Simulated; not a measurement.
# Pr4Co4Si2C2, PBE: a self-consistent calculation at fixed positions

Program: an electronic-structure code (development build), plane waves with its own PAW datasets. The cell is strained, with displaced atoms. It was generated, and needn't be a real material.

## Input

Lengths are in Å, energies in eV and positions fractional. Keys for the starting density, mixing and convergence are left out.

```yaml
crystal:
  lattice:
    - [-1.996217, 3.141973, 4.661897]
    - [8.247958, 0.021313, 0.102673]
    - [2.012474, 3.016226, -4.569237]
  atoms:
    - { symbol: Pr, position: [0.244102, 0.399749, 0.634936] }
    - { symbol: Pr, position: [0.29575, 0.920858, 0.675699] }
    - { symbol: Pr, position: [0.683783, 0.100643, 0.314304] }
    - { symbol: Pr, position: [0.661216, 0.618216, 0.301819] }
    - { symbol: Co, position: [0.767448, 0.233307, 0.779808] }
    - { symbol: Co, position: [0.795175, 0.721895, 0.800134] }
    - { symbol: Co, position: [0.208482, 0.261882, 0.169591] }
    - { symbol: Co, position: [0.160341, 0.725015, 0.209548] }
    - { symbol: Si, position: [0.971985, 0.991933, 0.0209] }
    - { symbol: Si, position: [0.984907, 0.484488, 0.051717] }
    - { symbol: C, position: [0.490635, 0.268508, 0.443727] }
    - { symbol: C, position: [0.527344, 0.780451, 0.521685] }
kpoints:
  mp_grid: { grid: [4, 3, 4], shift: [0.5, 0.5, 0.5] }
magnetization:
  spin_polarized: false
scf:
  occupations: { method: fermi_dirac }
  lower_state_search: "off"
hamiltonian:
  pseudopotentials: { kind: paw }
  xc: pbe
basis:
  ecutwfc: 420
```

## Result

- Free energy: -50017.5058 eV per cell, -4168.1255 eV per atom (its zero depends on the PAW datasets)
- Energy extrapolated to zero smearing: -50016.5645 eV per cell
- Valence electrons: 136
- k-points at the start of the run: 24
- Spin: not polarised

Electrons near each atom are the smooth valence density's integral over a sphere (radii in Å: Pr 1.40, Co 1.39, Si 1.40, C 1.06). The spheres may overlap, only waves up to 11 Å⁻¹ are summed, and the values aren't ionic charges.

| Atom | Electrons |
|---|---|
| Pr 1 | 10.40 |
| Pr 2 | 10.37 |
| Pr 3 | 10.43 |
| Pr 4 | 10.40 |
| Co 5 | 16.90 |
| Co 6 | 17.23 |
| Co 7 | 17.30 |
| Co 8 | 16.88 |
| Si 9 | 3.30 |
| Si 10 | 3.53 |
| C 11 | 3.91 |
| C 12 | 3.80 |

Long-wave Fourier components of the smooth valence density, as its integral over the cell times exp(-iG·r), in electrons:

| h k l | d, Å | Re | Im |
|---|---|---|---|
| 0 1 0 | 7.606 | -3.03 | -0.81 |
| 1 0 0 | 5.201 | 5.45 | 1.47 |
| 0 0 1 | 5.061 | 0.22 | -2.70 |
| 1 -1 -1 | 4.890 | 2.08 | -0.22 |
| 1 -1 0 | 4.768 | -0.85 | -0.90 |
| 0 1 1 | 4.732 | -0.04 | 3.91 |
| 1 0 -1 | 4.639 | 44.6 | 1.58 |
| 1 1 0 | 3.937 | -7.08 | 6.99 |
| 0 1 -1 | 3.835 | -2.44 | -4.18 |
| 0 2 0 | 3.803 | -46.7 | -8.90 |
| 1 -2 -1 | 3.733 | -44.0 | 10.3 |
| 0 2 1 | 3.433 | -28.8 | -3.96 |
| 1 -2 0 | 3.418 | -37.7 | -4.77 |
| 1 1 -1 | 3.416 | -10.7 | 0.15 |

This state isn't known to be the ground state.
